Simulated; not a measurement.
# K3Cl6Sc, RPBE: a self-consistent calculation at fixed positions

Program: an electronic-structure code (development build), plane waves with its own PAW datasets. The cell is a known structure type with other elements put in, at an estimated volume. It was generated, and needn't be a real material.

## Input

Lengths are in Å, energies in eV and positions fractional. Keys for the starting density, mixing and convergence are left out.

```yaml
crystal:
  lattice:
    - [0.0, 5.440601, 5.440601]
    - [5.440601, 0.0, 5.440601]
    - [5.440601, 5.440601, 0.0]
  atoms:
    - { symbol: K, position: [0.25, 0.25, 0.25] }
    - { symbol: K, position: [0.75, 0.75, 0.75] }
    - { symbol: K, position: [0.5, 0.5, 0.5] }
    - { symbol: Cl, position: [0.238, 0.762, 0.762] }
    - { symbol: Cl, position: [0.762, 0.238, 0.762] }
    - { symbol: Cl, position: [0.762, 0.238, 0.238] }
    - { symbol: Cl, position: [0.238, 0.762, 0.238] }
    - { symbol: Cl, position: [0.762, 0.762, 0.238] }
    - { symbol: Cl, position: [0.238, 0.238, 0.762] }
    - { symbol: Sc, position: [0.0, 0.0, 0.0] }
kpoints:
  mp_grid: { grid: [3, 3, 3], shift: [0.0, 0.0, 0.0] }
magnetization:
  spin_polarized: false
scf:
  occupations: { method: fermi_dirac }
  lower_state_search: "off"
hamiltonian:
  pseudopotentials: { kind: paw }
  xc: rpbe
basis:
  ecutwfc: 420
```

## Result

- Free energy: -13285.9302 eV per cell, -1328.5930 eV per atom (its zero depends on the PAW datasets)
- Energy extrapolated to zero smearing: -13285.9302 eV per cell
- Valence electrons: 80
- k-points at the start of the run: 4
- Spin: not polarised

Electrons near each atom are the smooth valence density's integral over a sphere (radii in Å: K 1.40, Cl 1.28, Sc 1.40). The spheres may overlap, only waves up to 11 Å⁻¹ are summed, and the values aren't ionic charges.

| Atom | Electrons |
|---|---|
| K 1 | 7.76 |
| K 2 | 7.76 |
| K 3 | 7.93 |
| Cl 4 | 6.25 |
| Cl 5 | 6.25 |
| Cl 6 | 6.25 |
| Cl 7 | 6.25 |
| Cl 8 | 6.25 |
| Cl 9 | 6.25 |
| Sc 10 | 9.32 |

Long-wave Fourier components of the smooth valence density, as its integral over the cell times exp(-iG·r), in electrons:

| h k l | d, Å | Re | Im |
|---|---|---|---|
| 0 0 1 | 6.282 | 4.38 | 0.00 |
| 0 1 0 | 6.282 | 4.38 | 0.00 |
| 1 0 0 | 6.282 | 4.38 | 0.00 |
| 1 1 1 | 6.282 | 4.38 | 0.00 |
| 0 1 1 | 5.441 | 13.5 | 0.00 |
| 1 0 1 | 5.441 | 13.5 | 0.00 |
| 1 1 0 | 5.441 | 13.5 | 0.00 |
| 0 1 -1 | 3.847 | 16.3 | 0.00 |
| 1 0 -1 | 3.847 | 16.3 | 0.00 |
| 1 1 2 | 3.847 | 16.3 | 0.00 |
| 1 -1 0 | 3.847 | 16.3 | 0.00 |
| 1 2 1 | 3.847 | 16.3 | 0.00 |
| 2 1 1 | 3.847 | 16.3 | 0.00 |
| 1 1 -1 | 3.281 | 0.55 | 0.00 |

This state isn't known to be the ground state.
